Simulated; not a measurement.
# Pd3LuB, a composed functional: a self-consistent calculation at fixed positions

Program: an electronic-structure code (development build), plane waves with its own PAW datasets. The cell matches entry 1511229 of the Crystallography Open Database, at 0.979 times its volume per atom.

## Input

Lengths are in Å, energies in eV and positions fractional. Keys for the starting density, mixing and convergence are left out.

```yaml
crystal:
  lattice:
    - [4.060669, 0.0, 0.0]
    - [0.0, 4.060669, 0.0]
    - [0.0, 0.0, 4.060669]
  atoms:
    - { symbol: Pd, position: [0.0, 0.5, 0.5] }
    - { symbol: Pd, position: [0.5, 0.0, 0.5] }
    - { symbol: Pd, position: [0.5, 0.5, 0.0] }
    - { symbol: Lu, position: [0.0, 0.0, 0.0] }
    - { symbol: B, position: [0.5, 0.5, 0.5] }
kpoints:
  mp_grid: { grid: [3, 3, 3], shift: [0, 0, 0] }
magnetization:
  spin_polarized: false
scf:
  occupations: { method: fermi_dirac }
hamiltonian:
  pseudopotentials: { kind: paw }
  xc:
    exchange: pbe
    correlation: pbe
    exx: { coeff: 0.249, omega: 0.108 }
basis:
  ecutwfc: 420
```

## Result

The hybrid ran on the mesh above. Its free energy and density were then corrected to a 5×5×5 mesh, by adding the change that a PBE run showed between the two meshes.

- Free energy: -35816.8442 eV per cell, -7163.3688 eV per atom (its zero depends on the PAW datasets)
- Valence electrons: 82
- k-points at the start of the run: 4
- Spin: not polarised

Electrons near each atom are the smooth valence density's integral over a sphere (radii in Å: Pd 1.40, Lu 1.40, B 1.15). The spheres may overlap, only waves up to 11 Å⁻¹ are summed, and the values aren't ionic charges.

| Atom | Electrons |
|---|---|
| Pd 1 | 17.87 |
| Pd 2 | 17.87 |
| Pd 3 | 17.87 |
| Lu 4 | 22.98 |
| B 5 | 3.63 |

Long-wave Fourier components of the smooth valence density, as its integral over the cell times exp(-iG·r), in electrons:

| h k l | d, Å | Re | Im |
|---|---|---|---|
| 0 0 1 | 4.061 | 3.85 | 0.00 |
| 0 1 0 | 4.061 | 3.85 | 0.00 |
| 1 0 0 | 4.061 | 3.85 | 0.00 |
| 0 1 1 | 2.871 | 6.66 | 0.00 |
| 0 1 -1 | 2.871 | 6.66 | 0.00 |
| 1 0 1 | 2.871 | 6.66 | 0.00 |
| 1 0 -1 | 2.871 | 6.66 | 0.00 |
| 1 1 0 | 2.871 | 6.66 | 0.00 |
| 1 -1 0 | 2.871 | 6.66 | 0.00 |
| 1 1 1 | 2.344 | 41.1 | 0.00 |
| 1 1 -1 | 2.344 | 41.1 | 0.00 |
| 1 -1 1 | 2.344 | 41.1 | 0.00 |
| 1 -1 -1 | 2.344 | 41.1 | 0.00 |
| 0 0 2 | 2.030 | 35.9 | 0.00 |

This state isn't known to be the ground state.
